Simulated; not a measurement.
# CrCo, PBE: a self-consistent calculation at fixed positions

Program: an electronic-structure code (development build), plane waves with its own PAW datasets. The cell is a known structure type with other elements put in, at an estimated volume, with no exact symmetry. It was generated, and needn't be a real material.

## Input

Lengths are in Å, energies in eV and positions fractional. Keys for the starting density, mixing and convergence are left out.

```yaml
crystal:
  lattice:
    - [2.85903708, 0.07301895, 0.03641168]
    - [0.1439935, 2.61718621, 0.05556737]
    - [0.09975684, 0.03338243, 2.8567436]
  atoms:
    - { symbol: Cr, position: [0.017325112, 0.02799706, 0.015072205], spin: 2.65, spin_axis: [0.0, 0.0, 1.0] }
    - { symbol: Co, position: [0.515085199, 0.525088514, 0.489346777], spin: 2.65, spin_axis: [0.92469, 0.0, -0.38073] }
kpoints:
  mp_grid: { grid: [6, 7, 6], shift: [0.0, 0.5, 0.0] }
magnetization:
  noncollinear: true
  spin_orbit: false
scf:
  occupations: { method: fermi_dirac, width: 0.0325 }
hamiltonian:
  pseudopotentials: { kind: paw }
  xc: pbe
basis:
  ecutwfc: 420
```

## Result

The moments were held by a constraint that the input above leaves out: spin_locking {"lock_directions": true}.

- Free energy: -8503.1523 eV per cell, -4251.5761 eV per atom (its zero depends on the PAW datasets)
- Energy extrapolated to zero smearing: -8503.1445 eV per cell
- Valence electrons: 31
- k-points at the start of the run: 128
- Spin: spinor wavefunctions
- Total spin moment of the cell: about (1.0, 0.0, -0.4) μB

Electrons near each atom are the smooth valence density's integral over a sphere (radii in Å: Cr 1.40, Co 1.39). The spheres may overlap, only waves up to 11 Å⁻¹ are summed, and the values aren't ionic charges. The spin moments are the program's own, under a smooth weight round each atom that overlaps its neighbours', so an atom can show some of a neighbour's spin and they needn't add up to the total.

| Atom | Electrons | Spin moment (x, y, z), μB |
|---|---|---|
| Cr 1 | 14.05 | 0.02, 0.00, -0.01 |
| Co 2 | 17.35 | 0.96, 0.00, -0.40 |

Long-wave Fourier components of the smooth valence density, as its integral over the cell times exp(-iG·r), in electrons:

| h k l | d, Å | Re | Im |
|---|---|---|---|
| 0 0 1 | 2.854 | -3.20 | -1.70 |
| 1 0 0 | 2.848 | -3.19 | 0.17 |
| 0 1 0 | 2.612 | -3.16 | 0.34 |
| 1 0 1 | 2.063 | 16.4 | -1.64 |
| 1 1 0 | 2.006 | 15.5 | -4.22 |
| 1 0 -1 | 1.972 | 15.7 | -1.61 |
| 0 1 1 | 1.957 | 15.4 | -2.55 |
| 0 1 -1 | 1.898 | 15.0 | -2.52 |
| 1 -1 0 | 1.853 | 14.8 | 0.96 |
| 1 1 1 | 1.686 | -3.00 | -0.48 |
| 1 1 -1 | 1.600 | -2.39 | 1.46 |
| 1 -1 1 | 1.560 | -2.58 | -1.08 |
| 1 -1 -1 | 1.549 | -2.70 | 0.78 |
| 0 0 2 | 1.427 | 10.5 | 0.12 |
